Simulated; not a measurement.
# In6N6, PBE: a self-consistent calculation at fixed positions

Program: an electronic-structure code (development build), plane waves with its own PAW datasets. The cell is a slab in vacuum. It was generated, and needn't be a real material.

## Input

Lengths are in Å, energies in eV and positions fractional. Keys for the starting density, mixing and convergence are left out.

```yaml
crystal:
  lattice:
    - [5.670183, 0.0, 0.0]
    - [-0.01227, 3.547982, 0.0]
    - [0.0, 0.0, 24.57403134]
  atoms:
    - { symbol: In, position: [0.992894, 0.508734, 0.34992371] }
    - { symbol: In, position: [0.97742, 0.986752, 0.48225562] }
    - { symbol: In, position: [0.993506, 0.520927, 0.60006731] }
    - { symbol: In, position: [0.487888, 0.014781, 0.39406538] }
    - { symbol: In, position: [0.485539, 0.475265, 0.5164423] }
    - { symbol: In, position: [0.461457, 0.023073, 0.64610639] }
    - { symbol: "N", position: [0.369716, 0.525057, 0.35997023] }
    - { symbol: "N", position: [0.38208, 0.950005, 0.47066029] }
    - { symbol: "N", position: [0.366466, 0.532108, 0.59904221] }
    - { symbol: "N", position: [0.858657, 0.995379, 0.40068401] }
    - { symbol: "N", position: [0.841034, 0.529942, 0.52013046] }
    - { symbol: "N", position: [0.815595, 0.030971, 0.6500763] }
kpoints:
  mp_grid: { grid: [3, 5, 1], shift: [0.0, 0.0, 0.0] }
magnetization:
  spin_polarized: false
scf:
  occupations: { method: fermi_dirac }
hamiltonian:
  pseudopotentials: { kind: paw }
  xc: pbe
basis:
  ecutwfc: 420
```

## Result

- Free energy: -35883.9960 eV per cell, -2990.3330 eV per atom (its zero depends on the PAW datasets)
- Energy extrapolated to zero smearing: -35883.9691 eV per cell
- Valence electrons: 108
- k-points at the start of the run: 8
- Spin: not polarised

Electrons near each atom are the smooth valence density's integral over a sphere (radii in Å: In 1.40, N 1.02). The spheres may overlap, only waves up to 11 Å⁻¹ are summed, and the values aren't ionic charges.

| Atom | Electrons |
|---|---|
| In 1 | 11.42 |
| In 2 | 11.73 |
| In 3 | 11.58 |
| In 4 | 12.02 |
| In 5 | 11.82 |
| In 6 | 11.64 |
| N 7 | 4.77 |
| N 8 | 4.87 |
| N 9 | 4.83 |
| N 10 | 4.78 |
| N 11 | 4.94 |
| N 12 | 4.62 |

Long-wave Fourier components of the smooth valence density, as its integral over the cell times exp(-iG·r), in electrons:

| h k l | d, Å | Re | Im |
|---|---|---|---|
| 0 0 1 | 24.574 | -85.4 | -0.77 |
| 0 0 2 | 12.287 | 34.0 | 1.02 |
| 0 0 3 | 8.191 | 11.5 | -0.63 |
| 0 0 4 | 6.144 | -25.2 | -0.07 |
| 1 0 0 | 5.670 | -2.12 | -0.08 |
| 1 0 1 | 5.525 | 0.49 | -4.85 |
| 1 0 -1 | 5.525 | 3.08 | 4.38 |
| 1 0 2 | 5.148 | -0.02 | 3.98 |
| 1 0 -2 | 5.148 | -1.45 | -1.78 |
| 0 0 5 | 4.915 | 7.93 | 0.53 |
| 1 0 3 | 4.662 | 0.62 | 2.27 |
| 1 0 -3 | 4.662 | -2.22 | -6.67 |
| 1 0 4 | 4.167 | -0.79 | -6.88 |
| 1 0 -4 | 4.167 | 4.66 | 12.8 |

This state isn't known to be the ground state.
